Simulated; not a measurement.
# Sn4Nb2, revPBE: a self-consistent calculation at fixed positions

Program: an electronic-structure code (development build), plane waves with its own PAW datasets. The cell is a known structure type with other elements put in, at an estimated volume. It was generated, and needn't be a real material.

## Input

Lengths are in Å, energies in eV and positions fractional. Keys for the starting density, mixing and convergence are left out.

```yaml
crystal:
  lattice:
    - [0.0, 3.539067, 0.0]
    - [4.98864316, -1.7695335, 0.0]
    - [-0.92005639, 1.7695335, -7.02716044]
  atoms:
    - { symbol: Sn, position: [0.142, 0.257, 0.973] }
    - { symbol: Sn, position: [0.858, 0.743, 0.027] }
    - { symbol: Nb, position: [0.843, 0.382, 0.696] }
    - { symbol: Nb, position: [0.157, 0.618, 0.304] }
    - { symbol: Sn, position: [0.596, 0.799, 0.607] }
    - { symbol: Sn, position: [0.404, 0.201, 0.393] }
kpoints:
  mp_grid: { grid: [6, 4, 3], shift: [0.5, 0.0, 0.5] }
magnetization:
  spin_polarized: false
scf:
  occupations: { method: fermi_dirac }
  lower_state_search: "off"
hamiltonian:
  pseudopotentials: { kind: paw }
  xc: revpbe
basis:
  ecutwfc: 420
```

## Result

- Free energy: -33233.6646 eV per cell, -5538.9441 eV per atom (its zero depends on the PAW datasets)
- Energy extrapolated to zero smearing: -33233.5760 eV per cell
- Valence electrons: 82
- k-points at the start of the run: 36
- Spin: not polarised

Electrons near each atom are the smooth valence density's integral over a sphere (radii in Å: Sn 1.40, Nb 1.40). The spheres may overlap, only waves up to 11 Å⁻¹ are summed, and the values aren't ionic charges.

| Atom | Electrons |
|---|---|
| Sn 1 | 12.53 |
| Sn 2 | 12.53 |
| Nb 3 | 11.50 |
| Nb 4 | 11.50 |
| Sn 5 | 12.45 |
| Sn 6 | 12.45 |

Long-wave Fourier components of the smooth valence density, as its integral over the cell times exp(-iG·r), in electrons:

| h k l | d, Å | Re | Im |
|---|---|---|---|
| 0 0 1 | 7.027 | -2.55 | 0.00 |
| 0 1 0 | 4.946 | -9.07 | 0.00 |
| 0 1 -1 | 4.317 | -4.26 | 0.00 |
| 0 1 1 | 3.818 | 1.31 | 0.00 |
| 0 0 2 | 3.514 | 9.07 | 0.00 |
| 1 0 0 | 3.275 | 4.82 | 0.00 |
| 1 -1 1 | 3.275 | 4.82 | 0.00 |
| 1 0 1 | 3.211 | 3.78 | 0.00 |
| 1 -1 0 | 3.211 | 3.77 | 0.00 |
| 0 1 -2 | 3.058 | -6.68 | 0.00 |
| 1 0 -1 | 2.773 | 29.9 | 0.00 |
| 1 -1 2 | 2.773 | 29.9 | 0.00 |
| 0 1 2 | 2.704 | 20.8 | 0.00 |
| 1 0 2 | 2.661 | 18.9 | 0.00 |

This state isn't known to be the ground state.
